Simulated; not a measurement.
# Se4Li2Nb2, PBE: a self-consistent calculation at fixed positions

Program: an electronic-structure code (development build), plane waves with its own PAW datasets. The cell is a slab in vacuum. It was generated, and needn't be a real material.

## Input

Lengths are in Å, energies in eV and positions fractional. Keys for the starting density, mixing and convergence are left out.

```yaml
crystal:
  lattice:
    - [3.5572, 0.0, 0.0]
    - [1.631167, -2.992012, 0.0]
    - [0.0, 0.0, 21.335356]
  atoms:
    - { symbol: Se, position: [0.295887, 0.306221, 0.039247] }
    - { symbol: Se, position: [0.499571, 0.617706, 0.333375] }
    - { symbol: Se, position: [0.237757, 0.374164, 0.1904] }
    - { symbol: Se, position: [0.467472, 0.672445, 0.505843] }
    - { symbol: Li, position: [0.720975, 0.040918, 0.570386] }
    - { symbol: Li, position: [0.896, 0.968705, 0.282593] }
    - { symbol: Nb, position: [0.046317, 0.953986, 0.104171] }
    - { symbol: Nb, position: [0.704925, 0.02273, 0.415911] }
kpoints:
  mp_grid: { grid: [6, 6, 1], shift: [0.0, 0.0, 0.0] }
magnetization:
  spin_polarized: false
scf:
  occupations: { method: fermi_dirac }
  lower_state_search: "off"
hamiltonian:
  pseudopotentials: { kind: paw }
  xc: pbe
basis:
  ecutwfc: 420
```

## Result

- Free energy: -31394.7612 eV per cell, -3924.3451 eV per atom (its zero depends on the PAW datasets)
- Energy extrapolated to zero smearing: -31394.6953 eV per cell
- Valence electrons: 96
- k-points at the start of the run: 20
- Spin: not polarised

Electrons near each atom are the smooth valence density's integral over a sphere (radii in Å: Se 1.40, Li 1.40, Nb 1.40). The spheres may overlap, only waves up to 11 Å⁻¹ are summed, and the values aren't ionic charges.

| Atom | Electrons |
|---|---|
| Se 1 | 15.44 |
| Se 2 | 15.34 |
| Se 3 | 15.15 |
| Se 4 | 15.19 |
| Li 5 | 2.87 |
| Li 6 | 3.36 |
| Nb 7 | 11.62 |
| Nb 8 | 11.27 |

Long-wave Fourier components of the smooth valence density, as the integral over the cell of the density times exp(-iG·r), in electrons:

| h k l | d, Å | Re | Im |
|---|---|---|---|
| 0 0 1 | 21.335 | -6.74 | -47.7 |
| 0 0 2 | 10.668 | 18.4 | -7.75 |
| 0 0 3 | 7.112 | -5.73 | -19.1 |
| 0 0 4 | 5.334 | 2.61 | -12.3 |
| 0 0 5 | 4.267 | -4.28 | 2.85 |
| 0 0 6 | 3.556 | 16.3 | -17.8 |
| 1 0 0 | 3.123 | -18.5 | -16.5 |
| 1 0 1 | 3.090 | 10.3 | -16.9 |
| 1 0 -1 | 3.090 | 31.0 | -25.9 |
| 0 0 7 | 3.048 | -14.8 | -16.2 |
| 1 0 2 | 2.997 | -28.4 | -15.4 |
| 1 0 -2 | 2.997 | 9.78 | 14.2 |
| 0 1 0 | 2.992 | -7.95 | -0.14 |
| 1 1 0 | 2.991 | 5.11 | 7.61 |

This state isn't known to be the ground state.
